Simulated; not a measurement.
# Sr2Ag4, a composed functional: a self-consistent calculation at fixed positions

Program: an electronic-structure code (development build), plane waves with its own PAW datasets. The cell is a known structure type with other elements put in, at an estimated volume. It was generated, and needn't be a real material.

## Input

Lengths are in Å, energies in eV and positions fractional. Keys for the starting density, mixing and convergence are left out.

```yaml
crystal:
  lattice:
    - [-2.419303, 3.92998, 4.12226]
    - [4.838606, 0.0, 0.0]
    - [2.419303, 3.92998, -4.12226]
  atoms:
    - { symbol: Sr, position: [0.78875, 0.53875, 0.71125] }
    - { symbol: Sr, position: [0.21125, 0.46125, 0.28875] }
    - { symbol: Ag, position: [0.61225, 0.16449, 0.28327] }
    - { symbol: Ag, position: [0.21673, 0.16449, 0.88775] }
    - { symbol: Ag, position: [0.38775, 0.83551, 0.71673] }
    - { symbol: Ag, position: [0.78327, 0.83551, 0.11225] }
kpoints:
  mp_grid: { grid: [3, 4, 3], shift: [0.5, 0.0, 0.5] }
magnetization:
  spin_polarized: false
scf:
  occupations: { method: fermi_dirac, width: 0.0845 }
  lower_state_search: "off"
hamiltonian:
  pseudopotentials: { kind: paw }
  xc: { exchange: { rpbe: 0.42, rpw86: 0.58 }, correlation: lyp }
basis:
  ecutwfc: 420
```

## Result

- Free energy: -37609.1276 eV per cell, -6268.1879 eV per atom (its zero depends on the PAW datasets)
- Energy extrapolated to zero smearing: -37609.1046 eV per cell
- Valence electrons: 96
- k-points at the start of the run: 14
- Spin: not polarised

Electrons near each atom are the smooth valence density's integral over a sphere (radii in Å: Sr 1.40, Ag 1.40). The spheres may overlap, only waves up to 11 Å⁻¹ are summed, and the values aren't ionic charges.

| Atom | Electrons |
|---|---|
| Sr 1 | 8.01 |
| Sr 2 | 8.01 |
| Ag 3 | 18.10 |
| Ag 4 | 18.10 |
| Ag 5 | 18.10 |
| Ag 6 | 18.10 |

Long-wave Fourier components of the smooth valence density, as its integral over the cell times exp(-iG·r), in electrons:

| h k l | d, Å | Re | Im |
|---|---|---|---|
| 0 0 1 | 5.689 | 15.0 | 0.00 |
| 1 0 0 | 5.689 | -15.0 | 0.00 |
| 0 1 0 | 4.173 | 19.0 | 0.00 |
| 1 -1 -1 | 4.173 | 19.0 | 0.00 |
| 1 0 -1 | 4.122 | -17.9 | 0.00 |
| 1 0 1 | 3.930 | 35.1 | 0.00 |
| 0 1 -1 | 2.914 | 18.2 | 0.00 |
| 1 1 0 | 2.914 | -18.2 | 0.00 |
| 1 -1 -2 | 2.914 | 18.1 | 0.00 |
| 2 -1 -1 | 2.914 | -18.1 | 0.00 |
| 0 1 2 | 2.861 | 28.3 | 0.00 |
| 1 1 1 | 2.861 | 28.2 | 0.00 |
| 1 -1 1 | 2.861 | 28.2 | 0.00 |
| 2 -1 0 | 2.861 | 28.3 | 0.00 |

This state isn't known to be the ground state.
